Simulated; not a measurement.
# GeBaGaH, r2SCAN: a self-consistent calculation at fixed positions

Program: an electronic-structure code (development build), plane waves with its own PAW datasets. The cell matches entry 4124015 of the Crystallography Open Database, at 1.042 times its volume per atom.

## Input

Lengths are in Å, energies in eV and positions fractional. Keys for the starting density, mixing and convergence are left out.

```yaml
crystal:
  lattice:
    - [2.196925, 3.805186, 0.0]
    - [-2.196925, 3.805186, 0.0]
    - [0.0, 0.0, 5.260679]
  atoms:
    - { symbol: Ge, position: [0.3333, 0.3334, 0.4437] }
    - { symbol: Ba, position: [0.0, 0.0, 0.0] }
    - { symbol: Ga, position: [0.6667, 0.6666, 0.5432] }
    - { symbol: H, position: [0.6667, 0.6666, 0.873] }
kpoints:
  mp_grid: { grid: [5, 5, 4], shift: [0.0, 0.0, 0.0] }
magnetization:
  spin_polarized: false
scf:
  occupations: { method: fermi_dirac }
  lower_state_search: "off"
hamiltonian:
  pseudopotentials: { kind: paw }
  xc: r2scan
basis:
  ecutwfc: 500
```

## Result

- Free energy: -14075.9909 eV per cell, -3518.9977 eV per atom (its zero depends on the PAW datasets)
- Energy extrapolated to zero smearing: -14075.9885 eV per cell
- Valence electrons: 38
- k-points at the start of the run: 33
- Spin: not polarised

Electrons near each atom are the smooth valence density's integral over a sphere (radii in Å: Ge 1.40, Ba 1.40, Ga 1.40, H 0.66). The spheres may overlap, only waves up to 11 Å⁻¹ are summed, and the values aren't ionic charges.

| Atom | Electrons |
|---|---|
| Ge 1 | 12.98 |
| Ba 2 | 7.36 |
| Ga 3 | 12.11 |
| H 4 | 0.68 |

Long-wave Fourier components of the smooth valence density, as its integral over the cell times exp(-iG·r), in electrons:

| h k l | d, Å | Re | Im |
|---|---|---|---|
| 0 0 1 | 5.261 | -15.0 | -0.57 |
| 1 1 0 | 3.805 | -6.17 | 0.02 |
| 1 0 0 | 3.805 | -6.17 | -0.02 |
| 0 1 0 | 3.805 | -6.18 | -0.02 |
| 1 0 1 | 3.083 | 6.77 | 0.99 |
| 1 0 -1 | 3.083 | 18.0 | 0.55 |
| 1 1 1 | 3.083 | 18.0 | -0.55 |
| 1 1 -1 | 3.083 | 6.77 | -0.99 |
| 0 1 1 | 3.083 | 6.78 | 0.99 |
| 0 1 -1 | 3.083 | 18.0 | 0.55 |
| 0 0 2 | 2.630 | 16.4 | 2.10 |
| 2 1 0 | 2.197 | 17.2 | 0.00 |
| 1 2 0 | 2.197 | 17.2 | 0.00 |
| 1 -1 0 | 2.197 | 17.2 | 0.00 |

This state isn't known to be the ground state.
